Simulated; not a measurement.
# Sb2Li6, PBE: a self-consistent calculation at fixed positions

Program: an electronic-structure code (development build), plane waves with its own PAW datasets. The cell matches entry 1010289 of the Crystallography Open Database, at 1.041 times its volume per atom.

## Input

Lengths are in Å, energies in eV and positions fractional. Keys for the starting density, mixing and convergence are left out.

```yaml
crystal:
  lattice:
    - [4.764683, 0.0, 0.0]
    - [-2.382341, 4.126341, 0.0]
    - [0.0, 0.0, 8.421559]
  atoms:
    - { symbol: Sb, position: [0.3333, 0.6667, 0.25] }
    - { symbol: Sb, position: [0.6666, 0.3333, 0.75] }
    - { symbol: Li, position: [0.0, 0.0, 0.25] }
    - { symbol: Li, position: [0.0, 0.0, 0.75] }
    - { symbol: Li, position: [0.3333, 0.6667, 0.583] }
    - { symbol: Li, position: [0.6666, 0.3333, 0.083] }
    - { symbol: Li, position: [0.3333, 0.6667, 0.917] }
    - { symbol: Li, position: [0.6667, 0.3334, 0.417] }
kpoints:
  mp_grid: { grid: [4, 4, 2], shift: [0.0, 0.0, 0.5] }
magnetization:
  spin_polarized: false
scf:
  occupations: { method: fermi_dirac }
  lower_state_search: "off"
hamiltonian:
  pseudopotentials: { kind: paw }
  xc: pbe
basis:
  ecutwfc: 420
```

## Result

- Free energy: -14202.1564 eV per cell, -1775.2696 eV per atom (its zero depends on the PAW datasets)
- Energy extrapolated to zero smearing: -14202.1561 eV per cell
- Valence electrons: 48
- k-points at the start of the run: 16
- Spin: not polarised

Electrons near each atom are the smooth valence density's integral over a sphere (radii in Å: Sb 1.40, Li 1.40). The spheres may overlap, only waves up to 11 Å⁻¹ are summed, and the values aren't ionic charges.

| Atom | Electrons |
|---|---|
| Sb 1 | 13.22 |
| Sb 2 | 13.22 |
| Li 3 | 2.67 |
| Li 4 | 2.67 |
| Li 5 | 2.56 |
| Li 6 | 2.56 |
| Li 7 | 2.56 |
| Li 8 | 2.56 |

Long-wave Fourier components of the smooth valence density, as its integral over the cell times exp(-iG·r), in electrons:

| h k l | d, Å | Re | Im |
|---|---|---|---|
| 0 0 2 | 4.211 | -22.7 | 0.00 |
| 0 1 0 | 4.126 | -11.2 | 0.00 |
| 1 0 0 | 4.126 | -11.2 | 0.00 |
| 1 -1 0 | 4.126 | -11.2 | 0.00 |
| 0 1 1 | 3.705 | 14.6 | 0.00 |
| 0 1 -1 | 3.705 | -14.6 | 0.00 |
| 1 0 1 | 3.705 | -14.6 | -0.01 |
| 1 0 -1 | 3.705 | 14.6 | 0.00 |
| 1 -1 1 | 3.705 | 14.6 | 0.00 |
| 1 -1 -1 | 3.705 | -14.6 | 0.00 |
| 0 1 2 | 2.947 | 3.23 | 0.00 |
| 0 1 -2 | 2.947 | 3.23 | 0.00 |
| 1 0 2 | 2.947 | 3.23 | 0.00 |
| 1 0 -2 | 2.947 | 3.23 | 0.00 |

This state isn't known to be the ground state.
